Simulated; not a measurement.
# BH3, HSE06: a self-consistent calculation at fixed positions

Program: an electronic-structure code (development build), plane waves with its own PAW datasets. The system is an isolated atom, molecule or cluster in a periodic box.

## Input

Lengths are in Å, energies in eV and positions fractional. Keys for the starting density, mixing and convergence are left out.

```yaml
crystal:
  lattice:
    - [10.877936, 0.0, 0.0]
    - [0.0, 10.646855, 0.0]
    - [0.0, 0.0, 9.177342]
  atoms:
    - { symbol: B, position: [0.50995317, 0.487021647, 0.505032933] }
    - { symbol: H, position: [0.530425411, 0.585642834, 0.512076672] }
    - { symbol: H, position: [0.405554922, 0.450202979, 0.519294311] }
    - { symbol: H, position: [0.594445078, 0.414357166, 0.480705689] }
kpoints:
  mp_grid: { grid: [1, 1, 1], shift: [0, 0, 0] }
magnetization:
  spin_polarized: false
scf:
  occupations: { method: gaussian, width: 0.0691 }
hamiltonian:
  pseudopotentials: { kind: paw }
  xc: hse06
basis:
  ecutwfc: 420
```

## Result

- Free energy: -202.6041 eV per cell, -50.6510 eV per atom (its zero depends on the PAW datasets)
- Valence electrons: 6
- k-points at the start of the run: 1
- Spin: not polarised

Electrons near each atom are the smooth valence density's integral over a sphere (radii in Å: B 1.15, H 0.66). The spheres may overlap, only waves up to 11 Å⁻¹ are summed, and the values aren't ionic charges.

| Atom | Electrons |
|---|---|
| B 1 | 3.22 |
| H 2 | 0.90 |
| H 3 | 0.78 |
| H 4 | 0.77 |

Long-wave Fourier components of the smooth valence density, as its integral over the cell times exp(-iG·r), in electrons:

| h k l | d, Å | Re | Im |
|---|---|---|---|
| 1 0 0 | 10.878 | -5.35 | 0.36 |
| 0 1 0 | 10.647 | -5.35 | -0.54 |
| 0 0 1 | 9.177 | -5.65 | 0.16 |
| 1 1 0 | 7.609 | 4.80 | 0.12 |
| 1 -1 0 | 7.609 | 4.74 | -0.66 |
| 1 0 1 | 7.014 | 5.17 | -0.49 |
| 1 0 -1 | 7.014 | 4.91 | -0.19 |
| 0 1 1 | 6.951 | 4.98 | 0.35 |
| 0 1 -1 | 6.951 | 5.11 | 0.65 |
| 1 1 1 | 5.857 | -4.59 | -0.02 |
| 1 1 -1 | 5.857 | -4.48 | -0.19 |
| 1 -1 1 | 5.857 | -4.66 | 0.81 |
| 1 -1 -1 | 5.857 | -4.30 | 0.42 |
| 2 0 0 | 5.439 | 3.73 | -0.61 |

This state isn't known to be the ground state.
